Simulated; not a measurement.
# YbIr, r2SCAN: a self-consistent calculation at fixed positions

Program: an electronic-structure code (development build), plane waves with its own PAW datasets. The cell is a known structure type with other elements put in, at an estimated volume. It was generated, and needn't be a real material.

## Input

Lengths are in Å, energies in eV and positions fractional. Keys for the starting density, mixing and convergence are left out.

```yaml
crystal:
  lattice:
    - [0.0, 2.49568, 2.49568]
    - [2.49568, 0.0, 2.49568]
    - [2.49568, 2.49568, 0.0]
  atoms:
    - { symbol: Yb, position: [0.0, 0.0, 0.0] }
    - { symbol: Ir, position: [0.5, 0.5, 0.5] }
kpoints:
  mp_grid: { grid: [6, 6, 6], shift: [0.0, 0.0, 0.0] }
magnetization:
  spin_polarized: false
scf:
  occupations: { method: fermi_dirac }
  lower_state_search: standard
hamiltonian:
  pseudopotentials: { kind: paw }
  xc: r2scan
basis:
  ecutwfc: 500
```

## Result

- Free energy: -25752.9035 eV per cell, -12876.4518 eV per atom (its zero depends on the PAW datasets)
- Energy extrapolated to zero smearing: -25752.8592 eV per cell
- Valence electrons: 41
- k-points at the start of the run: 16
- Spin: not polarised

Electrons near each atom are the smooth valence density's integral over a sphere (radii in Å: Yb 1.40, Ir 1.40). The spheres may overlap, only waves up to 11 Å⁻¹ are summed, and the values aren't ionic charges.

| Atom | Electrons |
|---|---|
| Yb 1 | 23.07 |
| Ir 2 | 16.66 |

Long-wave Fourier components of the smooth valence density, as its integral over the cell times exp(-iG·r), in electrons:

| h k l | d, Å | Re | Im |
|---|---|---|---|
| 0 0 1 | 2.882 | 6.36 | 0.00 |
| 0 1 0 | 2.882 | 6.36 | 0.00 |
| 1 0 0 | 2.882 | 6.36 | 0.00 |
| 1 1 1 | 2.882 | 6.36 | 0.00 |
| 0 1 1 | 2.496 | 22.6 | 0.00 |
| 1 0 1 | 2.496 | 22.6 | 0.00 |
| 1 1 0 | 2.496 | 22.6 | 0.00 |
| 0 1 -1 | 1.765 | 14.5 | 0.00 |
| 1 0 -1 | 1.765 | 14.5 | 0.00 |
| 1 1 2 | 1.765 | 14.5 | 0.00 |
| 1 -1 0 | 1.765 | 14.5 | 0.00 |
| 1 2 1 | 1.765 | 14.5 | 0.00 |
| 2 1 1 | 1.765 | 14.5 | 0.00 |
| 0 1 2 | 1.505 | 5.04 | 0.00 |

This state isn't known to be the ground state.
